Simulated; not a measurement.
# OsSc3C4, PBE: a self-consistent calculation at fixed positions

Program: an electronic-structure code (development build), plane waves with its own PAW datasets. The cell is a crystal's, with a point defect. It was generated, and needn't be a real material.

## Input

Lengths are in Å, energies in eV and positions fractional. Keys for the starting density, mixing and convergence are left out.

```yaml
crystal:
  lattice:
    - [-0.041645, 4.476518, -0.19302]
    - [3.31548, -0.030932, 0.053493]
    - [1.537579, 2.489029, -6.273672]
  atoms:
    - { symbol: Os, position: [0.516943, 0.001509, 0.00041] }
    - { symbol: Sc, position: [0.157446, 0.186747, 0.61088] }
    - { symbol: Sc, position: [0.766756, 0.746054, 0.400304] }
    - { symbol: Sc, position: [0.024177, 0.523459, 0.989496] }
    - { symbol: C, position: [0.567778, 0.326254, 0.246185] }
    - { symbol: C, position: [0.225946, 0.405422, 0.229359] }
    - { symbol: C, position: [0.501038, 0.646056, 0.754435] }
    - { symbol: C, position: [0.797373, 0.628255, 0.696109] }
kpoints:
  mp_grid: { grid: [5, 6, 3], shift: [0.0, 0.0, 0.0] }
magnetization:
  spin_polarized: false
scf:
  occupations: { method: fermi_dirac }
  lower_state_search: "off"
hamiltonian:
  pseudopotentials: { kind: paw }
  xc: pbe
basis:
  ecutwfc: 420
```

## Result

- Free energy: -18793.1839 eV per cell, -2349.1480 eV per atom (its zero depends on the PAW datasets)
- Energy extrapolated to zero smearing: -18793.1176 eV per cell
- Valence electrons: 65
- k-points at the start of the run: 46
- Spin: not polarised

Electrons near each atom are the smooth valence density's integral over a sphere (radii in Å: Os 1.40, Sc 1.40, C 1.06). The spheres may overlap, only waves up to 11 Å⁻¹ are summed, and the values aren't ionic charges.

| Atom | Electrons |
|---|---|
| Os 1 | 14.93 |
| Sc 2 | 9.94 |
| Sc 3 | 10.08 |
| Sc 4 | 10.42 |
| C 5 | 3.98 |
| C 6 | 3.90 |
| C 7 | 4.57 |
| C 8 | 4.62 |

Long-wave Fourier components of the smooth valence density, as its integral over the cell times exp(-iG·r), in electrons:

| h k l | d, Å | Re | Im |
|---|---|---|---|
| 0 0 1 | 6.184 | 7.89 | 0.91 |
| 1 0 1 | 4.318 | -3.61 | 0.38 |
| 1 0 0 | 4.089 | -2.75 | 2.50 |
| 0 1 0 | 3.226 | -1.17 | 1.63 |
| 0 1 1 | 3.176 | 1.87 | 0.76 |
| 1 0 2 | 3.167 | -8.89 | -2.18 |
| 0 0 2 | 3.092 | 9.98 | -1.54 |
| 1 0 -1 | 2.907 | -9.75 | -4.44 |
| 1 -1 0 | 2.682 | 0.72 | 0.73 |
| 1 1 1 | 2.640 | 2.73 | 6.55 |
| 0 1 -1 | 2.623 | 0.33 | -1.57 |
| 0 1 2 | 2.545 | -2.52 | -0.08 |
| 1 -1 1 | 2.532 | -22.8 | 2.59 |
| 1 1 2 | 2.451 | -19.4 | 0.18 |

This state isn't known to be the ground state.
